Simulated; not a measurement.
# Pb3Ca, r2SCAN: a self-consistent calculation at fixed positions

Program: an electronic-structure code (development build), plane waves with its own PAW datasets. The cell is a known structure type with other elements put in, at an estimated volume. It was generated, and needn't be a real material.

## Input

Lengths are in Å, energies in eV and positions fractional. Keys for the starting density, mixing and convergence are left out.

```yaml
crystal:
  lattice:
    - [4.933148, 0.0, 0.0]
    - [0.0, 4.933148, 0.0]
    - [0.0, 0.0, 5.00284]
  atoms:
    - { symbol: Pb, position: [0.5, 0.5, 0.0] }
    - { symbol: Pb, position: [0.0, 0.5, 0.5] }
    - { symbol: Pb, position: [0.5, 0.0, 0.5] }
    - { symbol: Ca, position: [0.0, 0.0, 0.0] }
kpoints:
  mp_grid: { grid: [4, 4, 4], shift: [0.5, 0.5, 0.5] }
magnetization:
  spin_polarized: false
scf:
  occupations: { method: fermi_dirac }
  lower_state_search: "off"
hamiltonian:
  pseudopotentials: { kind: paw }
  xc: r2scan
basis:
  ecutwfc: 500
```

## Result

- Free energy: -37585.9422 eV per cell, -9396.4856 eV per atom (its zero depends on the PAW datasets)
- Energy extrapolated to zero smearing: -37585.9085 eV per cell
- Valence electrons: 52
- k-points at the start of the run: 6
- Spin: not polarised

Electrons near each atom are the smooth valence density's integral over a sphere (radii in Å: Pb 1.40, Ca 1.40). The spheres may overlap, only waves up to 11 Å⁻¹ are summed, and the values aren't ionic charges.

| Atom | Electrons |
|---|---|
| Pb 1 | 12.01 |
| Pb 2 | 12.01 |
| Pb 3 | 12.01 |
| Ca 4 | 8.36 |

Long-wave Fourier components of the smooth valence density, as its integral over the cell times exp(-iG·r), in electrons:

| h k l | d, Å | Re | Im |
|---|---|---|---|
| 0 0 1 | 5.003 | -3.23 | 0.00 |
| 0 1 0 | 4.933 | -3.21 | 0.00 |
| 1 0 0 | 4.933 | -3.21 | 0.00 |
| 0 1 1 | 3.513 | -2.49 | 0.00 |
| 0 1 -1 | 3.513 | -2.49 | 0.00 |
| 1 0 1 | 3.513 | -2.49 | 0.00 |
| 1 0 -1 | 3.513 | -2.49 | 0.00 |
| 1 1 0 | 3.488 | -2.47 | 0.00 |
| 1 -1 0 | 3.488 | -2.47 | 0.00 |
| 1 1 1 | 2.861 | 26.6 | 0.00 |
| 1 1 -1 | 2.861 | 26.6 | 0.00 |
| 1 -1 1 | 2.861 | 26.6 | 0.00 |
| 1 -1 -1 | 2.861 | 26.6 | 0.00 |
| 0 0 2 | 2.501 | 22.7 | 0.00 |

This state isn't known to be the ground state.
